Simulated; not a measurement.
# In8Eu2, PBE: a self-consistent calculation at fixed positions

Program: an electronic-structure code (development build), plane waves with its own PAW datasets. The cell matches entry 8103656 of the Crystallography Open Database, at 1.044 times its volume per atom.

## Input

Lengths are in Å, energies in eV and positions fractional. Keys for the starting density, mixing and convergence are left out.

```yaml
crystal:
  lattice:
    - [6.0494381, 2.58602321, 0.0]
    - [6.0494381, -2.58602321, 0.0]
    - [4.15909012, 0.0, -9.10101649]
  atoms:
    - { symbol: In, position: [0.1536, 0.1536, 0.6534] }
    - { symbol: In, position: [0.8464, 0.8464, 0.3466] }
    - { symbol: In, position: [0.4227, 0.4227, 0.4242] }
    - { symbol: In, position: [0.5773, 0.5773, 0.5758] }
    - { symbol: In, position: [0.4382, 0.4382, 0.8966] }
    - { symbol: In, position: [0.5618, 0.5618, 0.1034] }
    - { symbol: Eu, position: [0.1651, 0.1651, 0.2932] }
    - { symbol: Eu, position: [0.8349, 0.8349, 0.7068] }
    - { symbol: In, position: [0.1546, 0.1546, 0.9487] }
    - { symbol: In, position: [0.8454, 0.8454, 0.0513] }
kpoints:
  mp_grid: { grid: [4, 4, 2], shift: [0.0, 0.0, 0.0] }
magnetization:
  spin_polarized: true
scf:
  occupations: { method: fermi_dirac }
hamiltonian:
  pseudopotentials: { kind: paw }
  xc: pbe
basis:
  ecutwfc: 420
```

## Result

- Free energy: -62318.7342 eV per cell, -6231.8734 eV per atom (its zero depends on the PAW datasets)
- Energy extrapolated to zero smearing: -62318.6470 eV per cell
- Valence electrons: 138
- k-points at the start of the run: 14
- Spin: collinear
- Total spin moment of the cell: about 14.0 μB

Electrons near each atom are the smooth valence density's integral over a sphere (radii in Å: In 1.40, Eu 1.40). The spheres may overlap, only waves up to 11 Å⁻¹ are summed, and the values aren't ionic charges. The spin moments are the program's own, from other spheres that don't overlap.

| Atom | Electrons | Spin moment, μB |
|---|---|---|
| In 1 | 11.46 | -0.01 |
| In 2 | 11.46 | -0.01 |
| In 3 | 11.51 | -0.01 |
| In 4 | 11.51 | -0.01 |
| In 5 | 11.44 | -0.01 |
| In 6 | 11.44 | -0.01 |
| Eu 7 | 14.75 | 6.88 |
| Eu 8 | 14.75 | 6.88 |
| In 9 | 11.44 | -0.01 |
| In 10 | 11.44 | -0.01 |

Long-wave Fourier components of the smooth valence density, as its integral over the cell times exp(-iG·r), in electrons:

| h k l | d, Å | Re | Im |
|---|---|---|---|
| 0 0 1 | 9.101 | -1.52 | 0.00 |
| 1 1 1 | 5.923 | 0.50 | 0.00 |
| 1 1 0 | 5.502 | -1.19 | 0.00 |
| 0 1 0 | 4.681 | -0.54 | 0.00 |
| 1 0 0 | 4.681 | -0.54 | 0.00 |
| 1 1 2 | 4.559 | -4.20 | 0.00 |
| 0 0 2 | 4.551 | 4.08 | 0.00 |
| 0 1 1 | 4.499 | -0.43 | 0.00 |
| 1 0 1 | 4.499 | -0.43 | 0.00 |
| 1 1 -1 | 4.026 | 2.79 | 0.00 |
| 0 1 -1 | 3.892 | 3.53 | 0.00 |
| 1 0 -1 | 3.892 | 3.53 | 0.00 |
| 0 1 2 | 3.596 | -0.46 | 0.00 |
| 1 0 2 | 3.596 | -0.46 | 0.00 |

This state isn't known to be the ground state.
